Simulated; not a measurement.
# Ge4Li4Al4, a composed functional: a self-consistent calculation at fixed positions

Program: an electronic-structure code (development build), plane waves with its own PAW datasets. The cell is a slab in vacuum. It was generated, and needn't be a real material.

## Input

Lengths are in Å, energies in eV and positions fractional. Keys for the starting density, mixing and convergence are left out.

```yaml
crystal:
  lattice:
    - [4.199014, 0.0, 0.0]
    - [2.10598, -3.742136, 0.0]
    - [0.0, 0.0, 28.88335785]
  atoms:
    - { symbol: Ge, position: [0.652035, 0.643776, 0.33180199] }
    - { symbol: Ge, position: [0.061842, 0.950687, 0.43812404] }
    - { symbol: Ge, position: [0.385424, 0.293788, 0.56035543] }
    - { symbol: Ge, position: [0.83051, 0.501393, 0.67345292] }
    - { symbol: Li, position: [0.039848, 0.97603, 0.35506028] }
    - { symbol: Li, position: [0.370015, 0.302575, 0.47375148] }
    - { symbol: Li, position: [0.732543, 0.6183, 0.59200389] }
    - { symbol: Li, position: [0.124198, 0.866146, 0.70571289] }
    - { symbol: Al, position: [0.286719, 0.371257, 0.29428711] }
    - { symbol: Al, position: [0.667152, 0.657841, 0.41424433] }
    - { symbol: Al, position: [0.102125, 0.922141, 0.52342232] }
    - { symbol: Al, position: [0.47685, 0.211208, 0.64530581] }
kpoints:
  mp_grid: { grid: [5, 5, 1], shift: [0.0, 0.0, 0.0] }
magnetization:
  spin_polarized: false
scf:
  occupations: { method: gaussian, width: 0.1165 }
  lower_state_search: "off"
hamiltonian:
  pseudopotentials: { kind: paw }
  xc: { exchange: r2scan, correlation: pbesol }
efield:
  axis: 3
  dipole_correction: true
basis:
  ecutwfc: 500
```

## Result

- Free energy: -20226.5332 eV per cell, -1685.5444 eV per atom (its zero depends on the PAW datasets)
- Energy extrapolated to zero smearing: -20226.5149 eV per cell
- Valence electrons: 80
- k-points at the start of the run: 13
- Spin: not polarised

Electrons near each atom are the smooth valence density's integral over a sphere (radii in Å: Ge 1.40, Li 1.40, Al 1.40). The spheres may overlap, only waves up to 11 Å⁻¹ are summed, and the values aren't ionic charges.

| Atom | Electrons |
|---|---|
| Ge 1 | 13.19 |
| Ge 2 | 13.35 |
| Ge 3 | 13.19 |
| Ge 4 | 13.15 |
| Li 5 | 3.03 |
| Li 6 | 2.92 |
| Li 7 | 2.95 |
| Li 8 | 2.61 |
| Al 9 | 1.81 |
| Al 10 | 2.21 |
| Al 11 | 2.03 |
| Al 12 | 2.12 |

Long-wave Fourier components of the smooth valence density, as the integral over the cell of the density times exp(-iG·r), in electrons:

| h k l | d, Å | Re | Im |
|---|---|---|---|
| 0 0 1 | 28.883 | -55.3 | 0.17 |
| 0 0 2 | 14.442 | 6.44 | 0.63 |
| 0 0 3 | 9.628 | 20.6 | -1.76 |
| 0 0 4 | 7.221 | -10.9 | 1.19 |
| 0 0 5 | 5.777 | -9.31 | 1.42 |
| 0 0 6 | 4.814 | 9.23 | -2.84 |
| 0 0 7 | 4.126 | 13.4 | -0.14 |
| 0 1 0 | 3.742 | -9.22 | 2.38 |
| 0 1 1 | 3.711 | 12.2 | -6.62 |
| 0 1 -1 | 3.711 | -9.31 | 11.0 |
| 1 1 0 | 3.665 | -0.79 | -10.3 |
| 1 0 0 | 3.659 | 1.85 | 5.06 |
| 1 1 1 | 3.636 | -5.79 | -6.64 |
| 1 1 -1 | 3.636 | 2.31 | 8.62 |

This state isn't known to be the ground state.
